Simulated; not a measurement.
# Sn4Li4Mg4Pd4, r2SCAN: a self-consistent calculation at fixed positions

Program: an electronic-structure code (development build), plane waves with its own PAW datasets. The cell is a slab in vacuum. It was generated, and needn't be a real material.

## Input

Lengths are in Å, energies in eV and positions fractional. Keys for the starting density, mixing and convergence are left out.

```yaml
crystal:
  lattice:
    - [4.700446, 0.0, 0.0]
    - [2.459321, 3.99016, 0.0]
    - [0.0, 0.0, 31.17310449]
  atoms:
    - { symbol: Sn, position: [0.002906, 0.046139, 0.27267095] }
    - { symbol: Sn, position: [0.354967, 0.330487, 0.39040955] }
    - { symbol: Sn, position: [0.693267, 0.692, 0.5108589] }
    - { symbol: Sn, position: [0.019664, 0.061685, 0.63321416] }
    - { symbol: Li, position: [0.050288, 0.054238, 0.36891125] }
    - { symbol: Li, position: [0.2963, 0.380028, 0.4781103] }
    - { symbol: Li, position: [0.586138, 0.778949, 0.60886582] }
    - { symbol: Li, position: [0.014811, 0.017532, 0.72732905] }
    - { symbol: Mg, position: [0.702271, 0.685816, 0.33882844] }
    - { symbol: Mg, position: [0.040106, 0.015474, 0.46040001] }
    - { symbol: Mg, position: [0.306541, 0.407153, 0.57436206] }
    - { symbol: Mg, position: [0.619194, 0.726022, 0.6986435] }
    - { symbol: Pd, position: [0.348378, 0.408368, 0.30182637] }
    - { symbol: Pd, position: [0.688416, 0.737594, 0.42252608] }
    - { symbol: Pd, position: [0.978721, 0.135916, 0.54356696] }
    - { symbol: Pd, position: [0.351155, 0.328303, 0.66424023] }
kpoints:
  mp_grid: { grid: [5, 5, 1], shift: [0.5, 0.5, 0.0] }
magnetization:
  spin_polarized: false
scf:
  occupations: { method: fermi_dirac, width: 0.0382 }
  lower_state_search: "off"
hamiltonian:
  pseudopotentials: { kind: paw }
  xc: r2scan
efield:
  axis: 3
  dipole_correction: true
  amplitude: 0.03
basis:
  ecutwfc: 500
```

## Result

- Free energy: -60628.3645 eV per cell, -3789.2728 eV per atom (its zero depends on the PAW datasets)
- Energy extrapolated to zero smearing: -60628.3444 eV per cell
- Valence electrons: 180
- k-points at the start of the run: 13
- Spin: not polarised

Electrons near each atom are the smooth valence density's integral over a sphere (radii in Å: Sn 1.40, Li 1.40, Mg 1.40, Pd 1.40). The spheres may overlap, only waves up to 11 Å⁻¹ are summed, and the values aren't ionic charges.

| Atom | Electrons |
|---|---|
| Sn 1 | 12.10 |
| Sn 2 | 12.37 |
| Sn 3 | 12.41 |
| Sn 4 | 12.34 |
| Li 5 | 2.87 |
| Li 6 | 2.86 |
| Li 7 | 2.89 |
| Li 8 | 2.45 |
| Mg 9 | 8.96 |
| Mg 10 | 8.97 |
| Mg 11 | 8.92 |
| Mg 12 | 8.88 |
| Pd 13 | 17.26 |
| Pd 14 | 17.42 |
| Pd 15 | 17.46 |
| Pd 16 | 17.28 |

Long-wave Fourier components of the smooth valence density, as its integral over the cell times exp(-iG·r), in electrons:

| h k l | d, Å | Re | Im |
|---|---|---|---|
| 0 0 1 | 31.173 | -119 | -11.2 |
| 0 0 2 | 15.587 | 6.94 | 2.03 |
| 0 0 3 | 10.391 | 38.4 | 10.4 |
| 0 0 4 | 7.793 | -6.02 | -2.37 |
| 0 0 5 | 6.235 | -24.3 | -12.6 |
| 0 0 6 | 5.196 | 8.60 | 4.46 |
| 0 0 7 | 4.453 | 18.9 | 22.9 |
| 1 1 0 | 4.098 | -4.30 | -2.31 |
| 1 1 1 | 4.063 | 14.2 | 7.93 |
| 1 1 -1 | 4.063 | -0.45 | 7.32 |
| 1 0 0 | 4.002 | 0.75 | -6.16 |
| 0 1 0 | 3.990 | -0.02 | -13.0 |
| 1 0 1 | 3.969 | -0.76 | -0.99 |
| 1 0 -1 | 3.969 | -5.70 | -2.43 |

This state isn't known to be the ground state.
